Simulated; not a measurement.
# NSH3, PBEsol: a self-consistent calculation at fixed positions

Program: an electronic-structure code (development build), plane waves with its own PAW datasets. The system is an isolated atom, molecule or cluster in a periodic box.

## Input

Lengths are in Å, energies in eV and positions fractional. Keys for the starting density, mixing and convergence are left out.

```yaml
crystal:
  lattice:
    - [13.20597, 0.0, 0.0]
    - [0.0, 12.389672, 0.0]
    - [0.0, 0.0, 12.294191]
  atoms:
    - { symbol: "N", position: [0.476321821, 0.508528547, 0.55746952] }
    - { symbol: S, position: [0.544246898, 0.572750517, 0.460888191] }
    - { symbol: H, position: [0.498926238, 0.427249483, 0.569432362] }
    - { symbol: H, position: [0.40084, 0.493294456, 0.528321254] }
    - { symbol: H, position: [0.59916, 0.495721933, 0.430567638] }
kpoints:
  mp_grid: { grid: [1, 1, 1], shift: [0.0, 0.0, 0.0] }
magnetization:
  spin_polarized: false
scf:
  occupations: { method: gaussian, width: 0.1777 }
  lower_state_search: "off"
hamiltonian:
  pseudopotentials: { kind: paw }
  xc: pbesol
basis:
  ecutwfc: 420
```

## Result

- Free energy: -1309.8993 eV per cell, -261.9799 eV per atom (its zero depends on the PAW datasets)
- Energy extrapolated to zero smearing: -1309.8993 eV per cell
- Valence electrons: 14
- k-points at the start of the run: 1
- Spin: not polarised

Electrons near each atom are the smooth valence density's integral over a sphere (radii in Å: N 1.02, S 1.32, H 0.66). The spheres may overlap, only waves up to 11 Å⁻¹ are summed, and the values aren't ionic charges.

| Atom | Electrons |
|---|---|
| N 1 | 5.30 |
| S 2 | 5.93 |
| H 3 | 0.88 |
| H 4 | 0.86 |
| H 5 | 0.86 |

Long-wave Fourier components of the smooth valence density, as its integral over the cell times exp(-iG·r), in electrons:

| h k l | d, Å | Re | Im |
|---|---|---|---|
| 1 0 0 | 13.206 | -12.9 | 0.88 |
| 0 1 0 | 12.390 | -12.8 | 2.48 |
| 0 0 1 | 12.294 | -12.7 | 0.55 |
| 1 1 0 | 9.036 | 11.2 | -2.92 |
| 1 -1 0 | 9.036 | 12.5 | 1.62 |
| 1 0 1 | 8.998 | 12.7 | -1.42 |
| 1 0 -1 | 8.998 | 10.9 | -0.18 |
| 0 1 1 | 8.727 | 12.3 | -2.95 |
| 0 1 -1 | 8.727 | 11.0 | -1.61 |
| 1 1 1 | 7.281 | -11.6 | 3.55 |
| 1 1 -1 | 7.281 | -8.73 | 1.80 |
| 1 -1 1 | 7.281 | -11.7 | -0.91 |
| 1 -1 -1 | 7.281 | -11.1 | -2.08 |
| 2 0 0 | 6.603 | 10.2 | -1.31 |

This state isn't known to be the ground state.
